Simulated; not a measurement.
# Sn2Zr6, a composed functional: a self-consistent calculation at fixed positions

Program: an electronic-structure code (development build), plane waves with its own PAW datasets. The cell matches entry 1528001 of the Crystallography Open Database, at 1.020 times its volume per atom.

## Input

Lengths are in Å, energies in eV and positions fractional. Keys for the starting density, mixing and convergence are left out.

```yaml
crystal:
  lattice:
    - [5.667258, 0.0, 0.0]
    - [0.0, 5.667258, 0.0]
    - [0.0, 0.0, 5.667258]
  atoms:
    - { symbol: Sn, position: [0.0, 0.0, 0.0] }
    - { symbol: Sn, position: [0.5, 0.5, 0.5] }
    - { symbol: Zr, position: [0.25, 0.0, 0.5] }
    - { symbol: Zr, position: [0.5, 0.75, 0.0] }
    - { symbol: Zr, position: [0.75, 0.0, 0.5] }
    - { symbol: Zr, position: [0.5, 0.25, 0.0] }
    - { symbol: Zr, position: [0.0, 0.5, 0.75] }
    - { symbol: Zr, position: [0.0, 0.5, 0.25] }
kpoints:
  mp_grid: { grid: [2, 2, 2], shift: [0, 0, 0] }
magnetization:
  spin_polarized: false
scf:
  occupations: { method: fermi_dirac }
hamiltonian:
  pseudopotentials: { kind: paw }
  xc:
    exchange: pbe
    correlation: pbe
    exx: { coeff: 0.414, omega: 0.322 }
basis:
  ecutwfc: 420
```

## Result

The hybrid ran on the mesh above. Its free energy and density were then corrected to a 3×3×3 mesh, by adding the change that a PBE run showed between the two meshes.

- Free energy: -37190.9868 eV per cell, -4648.8733 eV per atom (its zero depends on the PAW datasets)
- Valence electrons: 100
- k-points at the start of the run: 4
- Spin: not polarised

Electrons near each atom are the smooth valence density's integral over a sphere (radii in Å: Sn 1.40, Zr 1.40). The spheres may overlap, only waves up to 11 Å⁻¹ are summed, and the values aren't ionic charges.

| Atom | Electrons |
|---|---|
| Sn 1 | 12.42 |
| Sn 2 | 12.42 |
| Zr 3 | 10.00 |
| Zr 4 | 10.00 |
| Zr 5 | 10.00 |
| Zr 6 | 10.00 |
| Zr 7 | 10.00 |
| Zr 8 | 10.00 |

Long-wave Fourier components of the smooth valence density, as its integral over the cell times exp(-iG·r), in electrons:

| h k l | d, Å | Re | Im |
|---|---|---|---|
| 0 1 1 | 4.007 | 4.51 | 0.00 |
| 0 1 -1 | 4.007 | 4.51 | 0.00 |
| 1 0 1 | 4.007 | 4.51 | 0.00 |
| 1 0 -1 | 4.007 | 4.51 | 0.00 |
| 1 1 0 | 4.007 | 4.51 | 0.00 |
| 1 -1 0 | 4.007 | 4.51 | 0.00 |
| 0 0 2 | 2.834 | 26.7 | 0.00 |
| 0 2 0 | 2.834 | 26.7 | 0.00 |
| 2 0 0 | 2.834 | 26.7 | 0.00 |
| 0 1 2 | 2.534 | 18.5 | 0.00 |
| 0 1 -2 | 2.534 | 18.5 | 0.00 |
| 0 2 1 | 2.534 | -18.5 | 0.00 |
| 0 2 -1 | 2.534 | -18.5 | 0.00 |
| 1 0 2 | 2.534 | -18.5 | 0.00 |

This state isn't known to be the ground state.
